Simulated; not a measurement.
# Cu2Ba2O4, r2SCAN +U: a self-consistent calculation at fixed positions

Program: an electronic-structure code (development build), plane waves with its own PAW datasets. The cell is a known structure type with other elements put in, at an estimated volume. It was generated, and needn't be a real material.

## Input

Lengths are in Å, energies in eV and positions fractional. Keys for the starting density, mixing and convergence are left out.

```yaml
crystal:
  lattice:
    - [4.43592411, 0.0, 0.0]
    - [2.21796256, -5.9309583, 0.0]
    - [0.0, 0.0, -5.4924347]
  atoms:
    - { symbol: Cu, position: [0.0059, 0.9882, 0.75] }
    - { symbol: Cu, position: [0.9941, 0.0118, 0.25] }
    - { symbol: Ba, position: [0.3005, 0.399, 0.75] }
    - { symbol: Ba, position: [0.6995, 0.601, 0.25] }
    - { symbol: O, position: [0.1049, 0.7902, 0.0] }
    - { symbol: O, position: [0.8951, 0.2098, 0.5] }
    - { symbol: O, position: [0.8951, 0.2098, 0.0] }
    - { symbol: O, position: [0.1049, 0.7902, 0.5] }
kpoints:
  mp_grid: { grid: [4, 3, 4], shift: [0.0, 0.5, 0.0] }
magnetization:
  spin_polarized: true
scf:
  occupations: { method: fermi_dirac, width: 0.0921 }
hamiltonian:
  pseudopotentials: { kind: paw }
  xc: r2scan
  hubbard:
    projectors: all-electron-ortho-atomic
    sites: [{ species: Cu, l: d, u_eff: 1.13 }]
basis:
  ecutwfc: 500
```

## Result

- Free energy: -27468.3286 eV per cell, -3433.5411 eV per atom (its zero depends on the PAW datasets)
- Energy extrapolated to zero smearing: -27468.3276 eV per cell
- Valence electrons: 82
- k-points at the start of the run: 21
- Spin: collinear
- Total spin moment of the cell: about -2.0 μB

Electrons near each atom are the smooth valence density's integral over a sphere (radii in Å: Cu 1.40, Ba 1.40, O 0.95). The spheres may overlap, only waves up to 11 Å⁻¹ are summed, and the values aren't ionic charges. The spin moments are the program's own, from other spheres that don't overlap.

| Atom | Electrons | Spin moment, μB |
|---|---|---|
| Cu 1 | 19.84 | -0.63 |
| Cu 2 | 19.84 | -0.63 |
| Ba 3 | 7.37 | -0.01 |
| Ba 4 | 7.37 | -0.01 |
| O 5 | 5.74 | -0.17 |
| O 6 | 5.74 | -0.17 |
| O 7 | 5.74 | -0.17 |
| O 8 | 5.74 | -0.17 |

Long-wave Fourier components of the smooth valence density, as the integral over the cell of the density times exp(-iG·r), in electrons:

| h k l | d, Å | Re | Im |
|---|---|---|---|
| 0 1 0 | 5.931 | 29.0 | 0.00 |
| 1 0 0 | 4.155 | 45.9 | 0.00 |
| 1 1 0 | 4.155 | 45.9 | 0.00 |
| 0 1 1 | 4.030 | 3.90 | 0.00 |
| 0 1 -1 | 4.030 | -3.90 | 0.00 |
| 1 0 1 | 3.314 | 8.92 | 0.00 |
| 1 0 -1 | 3.314 | -8.92 | 0.00 |
| 1 1 1 | 3.314 | -8.92 | 0.00 |
| 1 1 -1 | 3.314 | 8.92 | 0.00 |
| 0 2 0 | 2.966 | 14.3 | 0.00 |
| 1 -1 0 | 2.952 | 26.5 | 0.00 |
| 1 2 0 | 2.952 | 26.5 | 0.00 |
| 0 0 2 | 2.746 | -16.3 | 0.00 |
| 0 2 1 | 2.609 | -8.99 | 0.00 |

This state isn't known to be the ground state.
